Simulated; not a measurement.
# Br4Zn8N4, PBE: a self-consistent calculation at fixed positions

Program: an electronic-structure code (development build), plane waves with its own PAW datasets. The cell matches entry 4003882 of the Crystallography Open Database, at 1.015 times its volume per atom.

## Input

Lengths are in Å, energies in eV and positions fractional. Keys for the starting density, mixing and convergence are left out.

```yaml
crystal:
  lattice:
    - [6.253203, 0.0, 0.0]
    - [0.0, 7.688364, 0.0]
    - [0.0, 0.0, 6.124561]
  atoms:
    - { symbol: Br, position: [0.41911, 0.37961, 0.37573] }
    - { symbol: Br, position: [0.58089, 0.62039, 0.87573] }
    - { symbol: Br, position: [0.08089, 0.87961, 0.87573] }
    - { symbol: Br, position: [0.91911, 0.12039, 0.37573] }
    - { symbol: Zn, position: [0.63142, 0.68223, 0.344] }
    - { symbol: Zn, position: [0.36858, 0.31777, 0.844] }
    - { symbol: Zn, position: [0.86858, 0.18223, 0.844] }
    - { symbol: Zn, position: [0.13142, 0.81777, 0.344] }
    - { symbol: Zn, position: [0.482, 0.96882, 0.6555] }
    - { symbol: Zn, position: [0.518, 0.03118, 0.1555] }
    - { symbol: Zn, position: [0.018, 0.46882, 0.1555] }
    - { symbol: Zn, position: [0.982, 0.53118, 0.6555] }
    - { symbol: "N", position: [0.432, 0.8735, 0.3745] }
    - { symbol: "N", position: [0.568, 0.1265, 0.8745] }
    - { symbol: "N", position: [0.068, 0.3735, 0.8745] }
    - { symbol: "N", position: [0.932, 0.6265, 0.3745] }
kpoints:
  mp_grid: { grid: [3, 3, 3], shift: [0.0, 0.0, 0.5] }
magnetization:
  spin_polarized: false
scf:
  occupations: { method: gaussian, width: 0.1177 }
  lower_state_search: "off"
hamiltonian:
  pseudopotentials: { kind: paw }
  xc: pbe
basis:
  ecutwfc: 420
```

## Result

- Free energy: -39226.9474 eV per cell, -2451.6842 eV per atom (its zero depends on the PAW datasets)
- Energy extrapolated to zero smearing: -39226.9474 eV per cell
- Valence electrons: 144
- k-points at the start of the run: 8
- Spin: not polarised

Electrons near each atom are the smooth valence density's integral over a sphere (radii in Å: Br 1.40, Zn 1.40, N 1.02). The spheres may overlap, only waves up to 11 Å⁻¹ are summed, and the values aren't ionic charges.

| Atom | Electrons |
|---|---|
| Br 1 | 6.07 |
| Br 2 | 6.07 |
| Br 3 | 6.07 |
| Br 4 | 6.07 |
| Zn 5 | 11.53 |
| Zn 6 | 11.53 |
| Zn 7 | 11.53 |
| Zn 8 | 11.53 |
| Zn 9 | 11.66 |
| Zn 10 | 11.66 |
| Zn 11 | 11.66 |
| Zn 12 | 11.66 |
| N 13 | 4.95 |
| N 14 | 4.95 |
| N 15 | 4.95 |
| N 16 | 4.95 |

Long-wave Fourier components of the smooth valence density, as its integral over the cell times exp(-iG·r), in electrons:

| h k l | d, Å | Re | Im |
|---|---|---|---|
| 1 1 0 | 4.851 | -26.7 | 0.00 |
| 1 -1 0 | 4.851 | -26.7 | 0.00 |
| 0 1 1 | 4.790 | 23.4 | -24.1 |
| 0 1 -1 | 4.790 | -23.4 | -24.1 |
| 0 2 0 | 3.844 | 10.6 | 0.00 |
| 1 1 1 | 3.803 | -5.30 | 7.86 |
| 1 1 -1 | 3.803 | 5.30 | 7.86 |
| 1 -1 1 | 3.803 | -5.30 | 7.86 |
| 1 -1 -1 | 3.803 | 5.30 | 7.86 |
| 1 2 0 | 3.275 | 33.6 | 0.00 |
| 1 -2 0 | 3.275 | -33.6 | 0.00 |
| 2 0 0 | 3.127 | 46.6 | 0.00 |
| 0 0 2 | 3.062 | -25.5 | 26.3 |
| 2 1 0 | 2.896 | 27.3 | 0.00 |

This state isn't known to be the ground state.
